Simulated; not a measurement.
# Ag4Cl4, r2SCAN: a self-consistent calculation at fixed positions

Program: an electronic-structure code (development build), plane waves with its own PAW datasets. The cell is strained, with displaced atoms. It was generated, and needn't be a real material.

## Input

Lengths are in Å, energies in eV and positions fractional. Keys for the starting density, mixing and convergence are left out.

```yaml
crystal:
  lattice:
    - [-2.729226, -0.016479, 2.750368]
    - [2.514838, -5.437357, 2.568938]
    - [2.78204, 5.6716, 2.770223]
  atoms:
    - { symbol: Ag, position: [0.955718, 0.998207, 0.989816] }
    - { symbol: Ag, position: [0.000729, 0.512023, 0.501928] }
    - { symbol: Ag, position: [0.508232, 0.998935, 0.491856] }
    - { symbol: Ag, position: [0.492543, 0.500097, 0.00598] }
    - { symbol: Cl, position: [0.010724, 0.237699, 0.74634] }
    - { symbol: Cl, position: [0.979167, 0.753786, 0.255075] }
    - { symbol: Cl, position: [0.513815, 0.24872, 0.27152] }
    - { symbol: Cl, position: [0.501314, 0.757484, 0.734444] }
kpoints:
  mp_grid: { grid: [5, 3, 3], shift: [0.5, 0.0, 0.0] }
magnetization:
  spin_polarized: false
scf:
  occupations: { method: methfessel_paxton, width: 0.0163 }
  lower_state_search: "off"
hamiltonian:
  pseudopotentials: { kind: paw }
  xc: r2scan
basis:
  ecutwfc: 500
```

## Result

- Free energy: -34754.7230 eV per cell, -4344.3404 eV per atom (its zero depends on the PAW datasets)
- Energy extrapolated to zero smearing: -34754.7230 eV per cell
- Valence electrons: 104
- k-points at the start of the run: 23
- Spin: not polarised

Electrons near each atom are the smooth valence density's integral over a sphere (radii in Å: Ag 1.40, Cl 1.28). The spheres may overlap, only waves up to 11 Å⁻¹ are summed, and the values aren't ionic charges.

| Atom | Electrons |
|---|---|
| Ag 1 | 17.91 |
| Ag 2 | 17.94 |
| Ag 3 | 17.98 |
| Ag 4 | 17.86 |
| Cl 5 | 6.25 |
| Cl 6 | 6.27 |
| Cl 7 | 6.26 |
| Cl 8 | 6.27 |

Long-wave Fourier components of the smooth valence density, as its integral over the cell times exp(-iG·r), in electrons:

| h k l | d, Å | Re | Im |
|---|---|---|---|
| 0 0 1 | 6.403 | -1.77 | -0.19 |
| 0 1 0 | 6.050 | 0.98 | 1.59 |
| 0 1 -1 | 5.546 | -0.14 | -2.17 |
| 1 0 0 | 3.874 | -0.56 | 4.78 |
| 0 1 1 | 3.755 | -0.05 | 0.08 |
| 0 1 -2 | 3.401 | -2.17 | -3.26 |
| 1 0 1 | 3.318 | 1.02 | 4.58 |
| 1 0 -1 | 3.312 | -0.72 | 0.18 |
| 1 1 0 | 3.280 | -0.82 | 6.11 |
| 1 -1 0 | 3.246 | 0.19 | 4.01 |
| 0 2 -1 | 3.240 | 0.86 | 2.22 |
| 0 0 2 | 3.201 | 37.7 | 2.08 |
| 1 1 -1 | 3.189 | 37.2 | 1.78 |
| 1 -1 1 | 3.163 | 37.0 | 5.43 |

This state isn't known to be the ground state.
